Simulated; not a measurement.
# Pb2Ge2S8Li4Se, r2SCAN: a self-consistent calculation at fixed positions

Program: an electronic-structure code (development build), plane waves with its own PAW datasets. The cell is a crystal's, with a point defect. It was generated, and needn't be a real material.

## Input

Lengths are in Å, energies in eV and positions fractional. Keys for the starting density, mixing and convergence are left out.

```yaml
crystal:
  lattice:
    - [-0.053538, 6.832784, 7.828769]
    - [3.401024, -3.44983, 3.919989]
    - [3.581163, 3.51313, -4.018191]
  atoms:
    - { symbol: Pb, position: [0.009128, 0.003017, 0.997421] }
    - { symbol: Pb, position: [0.494584, 0.497681, 0.516613] }
    - { symbol: Ge, position: [0.23981, 0.256735, 0.760949] }
    - { symbol: Ge, position: [0.768182, 0.756952, 0.215151] }
    - { symbol: S, position: [0.246317, 0.244031, 0.383275] }
    - { symbol: S, position: [0.722384, 0.753684, 0.839744] }
    - { symbol: S, position: [0.263288, 0.880983, 0.712611] }
    - { symbol: S, position: [0.776972, 0.366316, 0.234633] }
    - { symbol: S, position: [0.416718, 0.450744, 0.971304] }
    - { symbol: S, position: [0.938547, 0.934223, 0.465756] }
    - { symbol: S, position: [0.060503, 0.445754, 0.944719] }
    - { symbol: S, position: [0.56679, 0.981334, 0.390622] }
    - { symbol: Li, position: [0.370905, 0.887554, 0.128293] }
    - { symbol: Li, position: [0.887374, 0.425109, 0.654364] }
    - { symbol: Li, position: [0.119636, 0.611302, 0.358546] }
    - { symbol: Li, position: [0.616638, 0.116256, 0.869631] }
    - { symbol: Se, position: [0.192241, 0.591007, 0.770824] }
kpoints:
  mp_grid: { grid: [2, 3, 3], shift: [0.5, 0.5, 0.0] }
magnetization:
  spin_polarized: false
scf:
  occupations: { method: fermi_dirac }
  lower_state_search: "off"
hamiltonian:
  pseudopotentials: { kind: paw }
  xc: r2scan
basis:
  ecutwfc: 500
```

## Result

- Free energy: -45999.4171 eV per cell, -2705.8481 eV per atom (its zero depends on the PAW datasets)
- Energy extrapolated to zero smearing: -45999.3733 eV per cell
- Valence electrons: 132
- k-points at the start of the run: 9
- Spin: not polarised

Electrons near each atom are the smooth valence density's integral over a sphere (radii in Å: Pb 1.40, Ge 1.40, S 1.32, Li 1.40, Se 1.40). The spheres may overlap, only waves up to 11 Å⁻¹ are summed, and the values aren't ionic charges.

| Atom | Electrons |
|---|---|
| Pb 1 | 11.76 |
| Pb 2 | 11.73 |
| Ge 3 | 13.67 |
| Ge 4 | 12.77 |
| S 5 | 5.33 |
| S 6 | 5.26 |
| S 7 | 5.54 |
| S 8 | 5.18 |
| S 9 | 5.31 |
| S 10 | 5.25 |
| S 11 | 5.47 |
| S 12 | 5.21 |
| Li 13 | 2.66 |
| Li 14 | 2.59 |
| Li 15 | 2.68 |
| Li 16 | 2.55 |
| Se 17 | 15.75 |

Long-wave Fourier components of the smooth valence density, as its integral over the cell times exp(-iG·r), in electrons:

| h k l | d, Å | Re | Im |
|---|---|---|---|
| 1 0 0 | 10.299 | 7.99 | -16.4 |
| 0 0 1 | 5.895 | 4.97 | 14.9 |
| 0 1 0 | 5.720 | -11.5 | 6.76 |
| 1 0 -1 | 5.301 | -19.1 | -3.90 |
| 0 1 -1 | 5.231 | -0.76 | 15.7 |
| 1 1 0 | 5.152 | -6.93 | 15.0 |
| 2 0 0 | 5.149 | -17.3 | -7.37 |
| 1 0 1 | 4.950 | 52.0 | 4.13 |
| 1 1 -1 | 4.936 | 7.12 | -3.15 |
| 1 -1 0 | 4.862 | 27.7 | 9.01 |
| 1 -1 1 | 4.433 | -8.62 | -3.54 |
| 2 0 -1 | 4.040 | -15.8 | 7.43 |
| 2 1 0 | 3.964 | 8.89 | -1.32 |
| 2 1 -1 | 3.940 | 19.6 | -14.2 |

This state isn't known to be the ground state.
